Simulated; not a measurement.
# Ca8Si4, PBE: a self-consistent calculation at fixed positions

Program: an electronic-structure code (development build), plane waves with its own PAW datasets. The cell is a known structure type with other elements put in, then strained and with its atoms displaced. It was generated, and needn't be a real material.

## Input

Lengths are in Å, energies in eV and positions fractional. Keys for the starting density, mixing and convergence are left out.

```yaml
crystal:
  lattice:
    - [7.813331, -0.086395, 0.12588]
    - [-0.051203, 4.642698, 0.025802]
    - [0.140277, 0.048514, 8.926434]
  atoms:
    - { symbol: Ca, position: [0.003968, 0.231023, 0.711377] }
    - { symbol: Ca, position: [0.482997, 0.782537, 0.170424] }
    - { symbol: Ca, position: [0.512526, 0.241665, 0.819272] }
    - { symbol: Ca, position: [0.957266, 0.724833, 0.314784] }
    - { symbol: Si, position: [0.297669, 0.241924, 0.385992] }
    - { symbol: Si, position: [0.24704, 0.754109, 0.912274] }
    - { symbol: Si, position: [0.739785, 0.244302, 0.133294] }
    - { symbol: Si, position: [0.742764, 0.706281, 0.608708] }
    - { symbol: Ca, position: [0.143912, 0.221509, 0.083024] }
    - { symbol: Ca, position: [0.363922, 0.747227, 0.536981] }
    - { symbol: Ca, position: [0.634795, 0.247502, 0.446276] }
    - { symbol: Ca, position: [0.81389, 0.749949, 0.937329] }
kpoints:
  mp_grid: { grid: [3, 4, 2], shift: [0.0, 0.5, 0.0] }
magnetization:
  spin_polarized: false
scf:
  occupations: { method: fermi_dirac }
  lower_state_search: "off"
hamiltonian:
  pseudopotentials: { kind: paw }
  xc: pbe
basis:
  ecutwfc: 420
```

## Result

- Free energy: -17082.1395 eV per cell, -1423.5116 eV per atom (its zero depends on the PAW datasets)
- Energy extrapolated to zero smearing: -17082.1307 eV per cell
- Valence electrons: 96
- k-points at the start of the run: 12
- Spin: not polarised

Electrons near each atom are the smooth valence density's integral over a sphere (radii in Å: Ca 1.40, Si 1.40). The spheres may overlap, only waves up to 11 Å⁻¹ are summed, and the values aren't ionic charges.

| Atom | Electrons |
|---|---|
| Ca 1 | 8.35 |
| Ca 2 | 8.48 |
| Ca 3 | 8.40 |
| Ca 4 | 8.38 |
| Si 5 | 3.27 |
| Si 6 | 3.15 |
| Si 7 | 3.22 |
| Si 8 | 3.22 |
| Ca 9 | 8.54 |
| Ca 10 | 8.58 |
| Ca 11 | 8.66 |
| Ca 12 | 8.52 |

Long-wave Fourier components of the smooth valence density, as its integral over the cell times exp(-iG·r), in electrons:

| h k l | d, Å | Re | Im |
|---|---|---|---|
| 0 0 1 | 8.923 | 1.22 | -2.13 |
| 1 0 0 | 7.809 | -4.40 | 3.15 |
| 1 0 1 | 5.972 | 4.30 | 0.31 |
| 1 0 -1 | 5.785 | 7.85 | -0.53 |
| 0 1 0 | 4.642 | 2.52 | -0.20 |
| 0 0 2 | 4.461 | 2.78 | 1.25 |
| 0 1 1 | 4.137 | 12.4 | -0.27 |
| 0 1 -1 | 4.098 | -7.04 | 0.29 |
| 1 -1 0 | 4.030 | 0.63 | -1.05 |
| 1 1 0 | 3.951 | -3.04 | -2.76 |
| 1 0 2 | 3.928 | -15.0 | -1.78 |
| 2 0 0 | 3.905 | 9.80 | 2.45 |
| 1 0 -2 | 3.821 | 3.05 | -0.09 |
| 1 -1 1 | 3.682 | 11.6 | 3.71 |

This state isn't known to be the ground state.
